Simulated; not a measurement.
# Cs4Ge2S8Br8PdB2, PBE: a self-consistent calculation at fixed positions

Program: an electronic-structure code (development build), plane waves with its own PAW datasets. The cell is a stack of two films. It was generated, and needn't be a real material.

## Input

Lengths are in Å, energies in eV and positions fractional. Keys for the starting density, mixing and convergence are left out.

```yaml
crystal:
  lattice:
    - [7.169812, 0.046848, 0.012004]
    - [3.023712, -8.838594, 0.056944]
    - [0.020928, -0.073651, 12.644013]
  atoms:
    - { symbol: Cs, position: [0.070336, 0.151131, 0.280987] }
    - { symbol: Cs, position: [0.779489, 0.745, 0.248658] }
    - { symbol: Cs, position: [0.459662, 0.331065, 0.104905] }
    - { symbol: Cs, position: [0.364591, 0.51929, 0.418368] }
    - { symbol: Ge, position: [0.250108, 0.823922, 0.057592] }
    - { symbol: Ge, position: [0.607036, 0.080716, 0.468922] }
    - { symbol: S, position: [0.284088, 0.721446, 0.21291] }
    - { symbol: S, position: [0.564349, 0.153784, 0.315229] }
    - { symbol: S, position: [0.909822, 0.480774, 0.453072] }
    - { symbol: S, position: [0.930798, 0.392469, 0.087811] }
    - { symbol: S, position: [0.398088, 0.987493, 0.057621] }
    - { symbol: S, position: [0.916947, 0.90063, 0.456193] }
    - { symbol: S, position: [0.473737, 0.89627, 0.449327] }
    - { symbol: S, position: [0.900117, 0.979586, 0.073827] }
    - { symbol: Br, position: [0.295549, 0.004972, 0.718658] }
    - { symbol: Br, position: [0.082949, 0.736102, 0.736151] }
    - { symbol: Br, position: [0.634968, 0.014424, 0.962231] }
    - { symbol: Br, position: [0.87187, 0.265936, 0.940902] }
    - { symbol: Br, position: [0.765161, 0.127861, 0.688603] }
    - { symbol: Br, position: [0.932762, 0.447126, 0.608666] }
    - { symbol: Pd, position: [0.359315, 0.772777, 0.639523] }
    - { symbol: Br, position: [0.659009, 0.66962, 0.862473] }
    - { symbol: Br, position: [0.282201, 0.382405, 0.818461] }
    - { symbol: B, position: [0.501822, 0.056382, 0.584976] }
    - { symbol: B, position: [0.162291, 0.480048, 0.687887] }
kpoints:
  mp_grid: { grid: [3, 2, 2], shift: [0.5, 0.0, 0.5] }
magnetization:
  spin_polarized: false
scf:
  occupations: { method: fermi_dirac, width: 0.0245 }
  lower_state_search: "off"
hamiltonian:
  pseudopotentials: { kind: paw }
  xc: pbe
basis:
  ecutwfc: 420
```

## Result

- Free energy: -68036.3267 eV per cell, -2721.4531 eV per atom (its zero depends on the PAW datasets)
- Energy extrapolated to zero smearing: -68036.3011 eV per cell
- Valence electrons: 192
- k-points at the start of the run: 6
- Spin: not polarised

Electrons near each atom are the smooth valence density's integral over a sphere (radii in Å: Cs 1.40, Ge 1.40, S 1.32, Br 1.40, Pd 1.40, B 1.15). The spheres may overlap, only waves up to 11 Å⁻¹ are summed, and the values aren't ionic charges.

| Atom | Electrons |
|---|---|
| Cs 1 | 6.70 |
| Cs 2 | 6.70 |
| Cs 3 | 6.71 |
| Cs 4 | 6.69 |
| Ge 5 | 13.13 |
| Ge 6 | 13.94 |
| S 7 | 5.32 |
| S 8 | 5.50 |
| S 9 | 5.53 |
| S 10 | 5.14 |
| S 11 | 5.52 |
| S 12 | 5.14 |
| S 13 | 5.23 |
| S 14 | 5.23 |
| Br 15 | 6.07 |
| Br 16 | 6.03 |
| Br 17 | 6.18 |
| Br 18 | 6.00 |
| Br 19 | 5.96 |
| Br 20 | 6.42 |
| Pd 21 | 17.18 |
| Br 22 | 5.94 |
| Br 23 | 6.13 |
| B 24 | 2.70 |
| B 25 | 2.60 |

Long-wave Fourier components of the smooth valence density, as its integral over the cell times exp(-iG·r), in electrons:

| h k l | d, Å | Re | Im |
|---|---|---|---|
| 0 0 1 | 12.643 | -9.33 | -0.46 |
| 0 1 0 | 8.858 | 26.9 | 15.2 |
| 0 1 1 | 7.295 | -9.67 | -9.30 |
| 0 1 -1 | 7.215 | 6.81 | 2.88 |
| 1 0 0 | 6.799 | -17.5 | -11.2 |
| 1 1 0 | 6.477 | 7.08 | -0.11 |
| 0 0 2 | 6.322 | 13.8 | -19.5 |
| 1 0 -1 | 5.990 | 1.79 | -4.02 |
| 1 0 1 | 5.987 | 18.8 | -6.64 |
| 1 1 1 | 5.784 | 18.9 | -9.07 |
| 1 1 -1 | 5.746 | 1.75 | -11.9 |
| 0 1 2 | 5.174 | 32.0 | -11.6 |
| 0 1 -2 | 5.117 | -4.37 | -0.08 |
| 1 -1 0 | 4.718 | -45.4 | 11.5 |

This state isn't known to be the ground state.
